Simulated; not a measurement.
# CsP3Zn4, PBE with spin-orbit coupling: a self-consistent calculation at fixed positions

Program: an electronic-structure code (development build), plane waves with its own PAW datasets. The cell matches entry 4326067 of the Crystallography Open Database, at 1.037 times its volume per atom.

## Input

Lengths are in Å, energies in eV and positions fractional. Keys for the starting density, mixing and convergence are left out.

```yaml
crystal:
  lattice:
    - [4.134664, 0.0, 0.0]
    - [0.0, 4.134664, 0.0]
    - [0.0, 0.0, 10.457453]
  atoms:
    - { symbol: Cs, position: [0.0, 0.0, 0.5] }
    - { symbol: P, position: [0.5, 0.5, 0.27771] }
    - { symbol: P, position: [0.5, 0.5, 0.72229] }
    - { symbol: P, position: [0.0, 0.0, 0.0] }
    - { symbol: Zn, position: [0.0, 0.5, 0.15339] }
    - { symbol: Zn, position: [0.5, 0.0, 0.15339] }
    - { symbol: Zn, position: [0.0, 0.5, 0.84661] }
    - { symbol: Zn, position: [0.5, 0.0, 0.84661] }
kpoints:
  mp_grid: { grid: [4, 4, 2], shift: [0.5, 0.5, 0.0] }
magnetization:
  noncollinear: true
  spin_orbit: true
scf:
  occupations: { method: fermi_dirac }
hamiltonian:
  pseudopotentials: { kind: paw_fr }
  xc: pbe
basis:
  ecutwfc: 420
```

## Result

- Free energy: -21221.1842 eV per cell, -2652.6480 eV per atom (its zero depends on the PAW datasets)
- Energy extrapolated to zero smearing: -21221.1841 eV per cell
- Valence electrons: 72
- k-points at the start of the run: 6
- Spin: spinor wavefunctions, with every site's spin moment under 0.01 μB

Electrons near each atom are the smooth valence density's integral over a sphere (radii in Å: Cs 1.40, P 1.39, Zn 1.40). The spheres may overlap, only waves up to 11 Å⁻¹ are summed, and the values aren't ionic charges.

| Atom | Electrons |
|---|---|
| Cs 1 | 6.67 |
| P 2 | 4.50 |
| P 3 | 4.50 |
| P 4 | 4.64 |
| Zn 5 | 11.26 |
| Zn 6 | 11.26 |
| Zn 7 | 11.26 |
| Zn 8 | 11.26 |

Long-wave Fourier components of the smooth valence density, as its integral over the cell times exp(-iG·r), in electrons:

| h k l | d, Å | Re | Im |
|---|---|---|---|
| 0 0 1 | 10.457 | 21.3 | 0.00 |
| 0 0 2 | 5.229 | -11.9 | 0.00 |
| 0 1 0 | 4.135 | 1.69 | 0.00 |
| 1 0 0 | 4.135 | 1.69 | 0.00 |
| 0 1 1 | 3.845 | -0.72 | 0.00 |
| 0 1 -1 | 3.845 | -0.72 | 0.00 |
| 1 0 1 | 3.845 | -0.72 | 0.00 |
| 1 0 -1 | 3.845 | -0.72 | 0.00 |
| 0 0 3 | 3.486 | -34.2 | 0.00 |
| 0 1 2 | 3.243 | 9.54 | 0.00 |
| 0 1 -2 | 3.243 | 9.54 | 0.00 |
| 1 0 2 | 3.243 | 9.54 | 0.00 |
| 1 0 -2 | 3.243 | 9.54 | 0.00 |
| 1 1 0 | 2.924 | -25.2 | 0.00 |

This state isn't known to be the ground state.
